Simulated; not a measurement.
# La2Si4Co4, r2SCAN: a self-consistent calculation at fixed positions

Program: an electronic-structure code (development build), plane waves with its own PAW datasets. The cell is a slab in vacuum. It was generated, and needn't be a real material.

## Input

Lengths are in Å, energies in eV and positions fractional. Keys for the starting density, mixing and convergence are left out.

```yaml
crystal:
  lattice:
    - [3.939788, 0.0, 0.0]
    - [1.796931, -5.58653, 0.0]
    - [0.0, 0.0, 24.43288719]
  atoms:
    - { symbol: La, position: [0.951303, 0.088584, 0.41124718] }
    - { symbol: La, position: [0.885926, 0.307001, 0.54506711] }
    - { symbol: Si, position: [0.240697, 0.483468, 0.45602558] }
    - { symbol: Si, position: [0.209783, 0.62302, 0.61641266] }
    - { symbol: Si, position: [0.564431, 0.993983, 0.48813487] }
    - { symbol: Si, position: [0.396646, 0.262806, 0.65210825] }
    - { symbol: Co, position: [0.698321, 0.658713, 0.42832473], spin: 3.0 }
    - { symbol: Co, position: [0.576192, 0.896693, 0.59135953], spin: 3.0 }
    - { symbol: Co, position: [0.225078, 0.488639, 0.34789176], spin: 3.0 }
    - { symbol: Co, position: [0.166132, 0.736999, 0.51275939], spin: 3.0 }
kpoints:
  mp_grid: { grid: [5, 3, 1], shift: [0.5, 0.5, 0.0] }
magnetization:
  spin_polarized: true
scf:
  occupations: { method: fermi_dirac, width: 0.0982 }
hamiltonian:
  pseudopotentials: { kind: paw }
  xc: r2scan
efield:
  axis: 3
  dipole_correction: true
basis:
  ecutwfc: 500
```

## Result

- Free energy: -35607.6809 eV per cell, -3560.7681 eV per atom (its zero depends on the PAW datasets)
- Energy extrapolated to zero smearing: -35607.5747 eV per cell
- Valence electrons: 106
- k-points at the start of the run: 8
- Spin: collinear
- Total spin moment of the cell: about 6.4 μB

Electrons near each atom are the smooth valence density's integral over a sphere (radii in Å: La 1.40, Si 1.40, Co 1.39). The spheres may overlap, only waves up to 11 Å⁻¹ are summed, and the values aren't ionic charges. The spin moments are the program's own, from other spheres that don't overlap.

| Atom | Electrons | Spin moment, μB |
|---|---|---|
| La 1 | 8.37 | -0.01 |
| La 2 | 8.30 | -0.02 |
| Si 3 | 4.10 | -0.02 |
| Si 4 | 3.37 | 0.01 |
| Si 5 | 3.71 | 0.01 |
| Si 6 | 3.15 | 0.00 |
| Co 7 | 16.73 | 1.34 |
| Co 8 | 16.30 | 1.90 |
| Co 9 | 15.94 | 2.10 |
| Co 10 | 16.92 | 1.05 |

Long-wave Fourier components of the smooth valence density, as its integral over the cell times exp(-iG·r), in electrons:

| h k l | d, Å | Re | Im |
|---|---|---|---|
| 0 0 1 | 24.433 | -88.4 | -8.83 |
| 0 0 2 | 12.216 | 47.2 | 9.91 |
| 0 0 3 | 8.144 | -7.04 | -2.32 |
| 0 0 4 | 6.108 | -13.6 | -7.27 |
| 0 1 0 | 5.587 | -11.1 | 24.1 |
| 0 1 1 | 5.446 | 5.13 | -5.84 |
| 0 1 -1 | 5.446 | 6.63 | -40.8 |
| 0 1 2 | 5.080 | 5.45 | -3.11 |
| 0 1 -2 | 5.080 | 3.44 | 43.6 |
| 0 0 5 | 4.887 | 13.9 | 10.6 |
| 0 1 3 | 4.607 | -9.30 | 1.37 |
| 0 1 -3 | 4.607 | -9.18 | -29.4 |
| 0 1 4 | 4.122 | 0.51 | 4.01 |
| 0 1 -4 | 4.122 | 5.15 | 7.26 |

This state isn't known to be the ground state.
